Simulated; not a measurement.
# Cs2H6B6, r2SCAN: a self-consistent calculation at fixed positions

Program: an electronic-structure code (development build), plane waves with its own PAW datasets. The cell is a known structure type with other elements put in, at an estimated volume, with no exact symmetry. It was generated, and needn't be a real material.

## Input

Lengths are in Å, energies in eV and positions fractional. Keys for the starting density, mixing and convergence are left out.

```yaml
crystal:
  lattice:
    - [0.01649552, 4.82703846, 4.68045676]
    - [4.76320136, -0.03545865, 4.73241093]
    - [4.74828146, 4.86407273, -0.02053774]
  atoms:
    - { symbol: Cs, position: [0.252713, 0.245905, 0.253686] }
    - { symbol: Cs, position: [0.74777, 0.746656, 0.750088] }
    - { symbol: H, position: [0.760796, 0.251012, 0.238844] }
    - { symbol: H, position: [0.236482, 0.753244, 0.249687] }
    - { symbol: H, position: [0.247729, 0.757857, 0.75332] }
    - { symbol: H, position: [0.757337, 0.23964, 0.755944] }
    - { symbol: H, position: [0.254261, 0.238766, 0.747958] }
    - { symbol: H, position: [0.754857, 0.760243, 0.249951] }
    - { symbol: B, position: [0.871924, 0.12715, 0.12553] }
    - { symbol: B, position: [0.1315, 0.864458, 0.12152] }
    - { symbol: B, position: [0.132992, 0.873299, 0.870356] }
    - { symbol: B, position: [0.872688, 0.121189, 0.867948] }
    - { symbol: B, position: [0.122044, 0.127025, 0.877056] }
    - { symbol: B, position: [0.873821, 0.87176, 0.135727] }
kpoints:
  mp_grid: { grid: [4, 3, 3], shift: [0.5, 0.0, 0.5] }
magnetization:
  spin_polarized: false
scf:
  occupations: { method: fermi_dirac }
  lower_state_search: "off"
hamiltonian:
  pseudopotentials: { kind: paw }
  xc: r2scan
basis:
  ecutwfc: 500
```

## Result

- Free energy: -12411.2073 eV per cell, -886.5148 eV per atom (its zero depends on the PAW datasets)
- Energy extrapolated to zero smearing: -12411.2073 eV per cell
- Valence electrons: 42
- k-points at the start of the run: 18
- Spin: not polarised

Electrons near each atom are the smooth valence density's integral over a sphere (radii in Å: Cs 1.40, H 0.66, B 1.15). The spheres may overlap, only waves up to 11 Å⁻¹ are summed, and the values aren't ionic charges.

| Atom | Electrons |
|---|---|
| Cs 1 | 6.68 |
| Cs 2 | 6.68 |
| H 3 | 0.84 |
| H 4 | 0.83 |
| H 5 | 0.86 |
| H 6 | 0.86 |
| H 7 | 0.82 |
| H 8 | 0.88 |
| B 9 | 3.74 |
| B 10 | 3.75 |
| B 11 | 3.79 |
| B 12 | 3.65 |
| B 13 | 3.77 |
| B 14 | 3.81 |

Long-wave Fourier components of the smooth valence density, as its integral over the cell times exp(-iG·r), in electrons:

| h k l | d, Å | Re | Im |
|---|---|---|---|
| 0 1 0 | 5.553 | 10.5 | 0.16 |
| 0 0 1 | 5.529 | 10.2 | 0.02 |
| 1 1 1 | 5.498 | 11.0 | 0.12 |
| 1 0 0 | 5.473 | 10.2 | -0.05 |
| 1 0 1 | 4.863 | -0.47 | -0.03 |
| 0 1 1 | 4.747 | -0.43 | 0.09 |
| 1 1 0 | 4.716 | -0.34 | -0.14 |
| 0 1 -1 | 3.411 | 9.09 | 0.07 |
| 1 1 2 | 3.398 | 9.15 | -0.29 |
| 1 -1 0 | 3.396 | 8.98 | -0.18 |
| 2 1 1 | 3.360 | 9.03 | -0.09 |
| 1 2 1 | 3.357 | 9.03 | 0.83 |
| 1 0 -1 | 3.335 | 8.72 | 0.10 |
| 1 -1 1 | 2.932 | 1.38 | 0.00 |

This state isn't known to be the ground state.
